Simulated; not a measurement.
# I6Cs2Pt, PBEsol: a self-consistent calculation at fixed positions

Program: an electronic-structure code (development build), plane waves with its own PAW datasets. The cell is strained, with displaced atoms. It was generated, and needn't be a real material.

## Input

Lengths are in Å, energies in eV and positions fractional. Keys for the starting density, mixing and convergence are left out.

```yaml
crystal:
  lattice:
    - [0.0556, 5.578911, 5.605816]
    - [5.717063, 0.009471, 5.651945]
    - [5.755513, 5.66349, -0.028979]
  atoms:
    - { symbol: I, position: [0.236311, 0.244109, 0.76196] }
    - { symbol: I, position: [0.758628, 0.764353, 0.234246] }
    - { symbol: I, position: [0.757549, 0.239143, 0.237977] }
    - { symbol: I, position: [0.239153, 0.75752, 0.768978] }
    - { symbol: I, position: [0.235853, 0.752848, 0.241847] }
    - { symbol: I, position: [0.756591, 0.233167, 0.770034] }
    - { symbol: Cs, position: [0.244634, 0.252846, 0.254326] }
    - { symbol: Cs, position: [0.754281, 0.745047, 0.752817] }
    - { symbol: Pt, position: [0.005588, 0.994127, 0.006895] }
kpoints:
  mp_grid: { grid: [3, 3, 3], shift: [0.5, 0.0, 0.0] }
magnetization:
  spin_polarized: false
scf:
  occupations: { method: fermi_dirac, width: 0.04 }
  lower_state_search: "off"
hamiltonian:
  pseudopotentials: { kind: paw }
  xc: pbesol
basis:
  ecutwfc: 420
```

## Result

- Free energy: -68156.5488 eV per cell, -7572.9499 eV per atom (its zero depends on the PAW datasets)
- Energy extrapolated to zero smearing: -68156.5487 eV per cell
- Valence electrons: 138
- k-points at the start of the run: 14
- Spin: not polarised

Electrons near each atom are the smooth valence density's integral over a sphere (radii in Å: I 1.40, Cs 1.40, Pt 1.40). The spheres may overlap, only waves up to 11 Å⁻¹ are summed, and the values aren't ionic charges.

| Atom | Electrons |
|---|---|
| I 1 | 15.08 |
| I 2 | 15.08 |
| I 3 | 15.07 |
| I 4 | 15.07 |
| I 5 | 15.11 |
| I 6 | 15.07 |
| Cs 7 | 6.68 |
| Cs 8 | 6.68 |
| Pt 9 | 16.94 |

Long-wave Fourier components of the smooth valence density, as the integral over the cell of the density times exp(-iG·r), in electrons:

| h k l | d, Å | Re | Im |
|---|---|---|---|
| 0 0 1 | 6.589 | 24.1 | -0.81 |
| 1 1 1 | 6.544 | 23.0 | -0.57 |
| 0 1 0 | 6.530 | 21.1 | 0.62 |
| 1 0 0 | 6.459 | 22.1 | -0.44 |
| 0 1 1 | 5.708 | 31.8 | 0.20 |
| 1 1 0 | 5.643 | 31.5 | 2.75 |
| 1 0 1 | 5.615 | 31.6 | -0.11 |
| 1 1 2 | 4.037 | -1.60 | -0.41 |
| 1 2 1 | 4.019 | -2.06 | 2.11 |
| 0 1 -1 | 4.007 | -1.87 | 1.09 |
| 1 0 -1 | 4.007 | -1.89 | 0.96 |
| 1 -1 0 | 3.970 | -2.20 | 0.55 |
| 2 1 1 | 3.954 | -2.07 | -2.61 |
| 0 1 2 | 3.450 | 11.8 | -0.51 |

This state isn't known to be the ground state.
